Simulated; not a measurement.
# EuIn2As2, a composed functional: a self-consistent calculation at fixed positions

Program: an electronic-structure code (development build), plane waves with its own PAW datasets. The cell is strained, with displaced atoms. It was generated, and needn't be a real material.

## Input

Lengths are in Å, energies in eV and positions fractional. Keys for the starting density, mixing and convergence are left out.

```yaml
crystal:
  lattice:
    - [2.127329, 3.669292, -0.008668]
    - [-2.132637, 3.672356, -0.005254]
    - [-0.005361, -2.464005, 8.905128]
  atoms:
    - { symbol: Eu, position: [0.516462, 0.509233, 0.481181] }
    - { symbol: In, position: [0.667183, 0.712076, 0.145427] }
    - { symbol: In, position: [0.282011, 0.384795, 0.891357] }
    - { symbol: As, position: [0.054351, 0.100254, 0.246962] }
    - { symbol: As, position: [0.932019, 0.929915, 0.726628] }
kpoints:
  mp_grid: { grid: [5, 5, 2], shift: [0.5, 0.0, 0.0] }
magnetization:
  spin_polarized: false
scf:
  occupations: { method: fermi_dirac }
  lower_state_search: standard
hamiltonian:
  pseudopotentials: { kind: paw }
  xc: { exchange: r2scan, correlation: pbe }
basis:
  ecutwfc: 500
```

## Result

- Free energy: -29725.5268 eV per cell, -5945.1054 eV per atom (its zero depends on the PAW datasets)
- Energy extrapolated to zero smearing: -29725.4531 eV per cell
- Valence electrons: 73
- k-points at the start of the run: 26
- Spin: not polarised

Electrons near each atom are the smooth valence density's integral over a sphere (radii in Å: Eu 1.40, In 1.40, As 1.40). The spheres may overlap, only waves up to 11 Å⁻¹ are summed, and the values aren't ionic charges.

| Atom | Electrons |
|---|---|
| Eu 1 | 14.59 |
| In 2 | 11.50 |
| In 3 | 11.32 |
| As 4 | 14.26 |
| As 5 | 14.05 |

Long-wave Fourier components of the smooth valence density, as the integral over the cell of the density times exp(-iG·r), in electrons:

| h k l | d, Å | Re | Im |
|---|---|---|---|
| 0 0 1 | 8.900 | -0.57 | -3.83 |
| 0 0 2 | 4.450 | -12.4 | -1.01 |
| 0 1 0 | 3.652 | -0.27 | 1.51 |
| 1 0 0 | 3.646 | 3.86 | 1.08 |
| 1 1 -1 | 3.639 | 8.59 | 0.70 |
| 0 1 -1 | 3.554 | 4.30 | -0.57 |
| 1 0 -1 | 3.553 | 2.49 | -6.92 |
| 1 1 0 | 3.536 | 13.9 | -0.97 |
| 0 1 1 | 3.227 | 1.78 | -0.89 |
| 1 1 -2 | 3.222 | 7.57 | 0.38 |
| 1 0 1 | 3.220 | 7.74 | -0.75 |
| 1 0 -2 | 3.036 | -41.7 | 0.26 |
| 0 1 -2 | 3.035 | -40.2 | 8.57 |
| 1 1 1 | 3.020 | -41.1 | 3.74 |

This state isn't known to be the ground state. Spin polarisation was switched off, and a magnetic state may lie much lower.
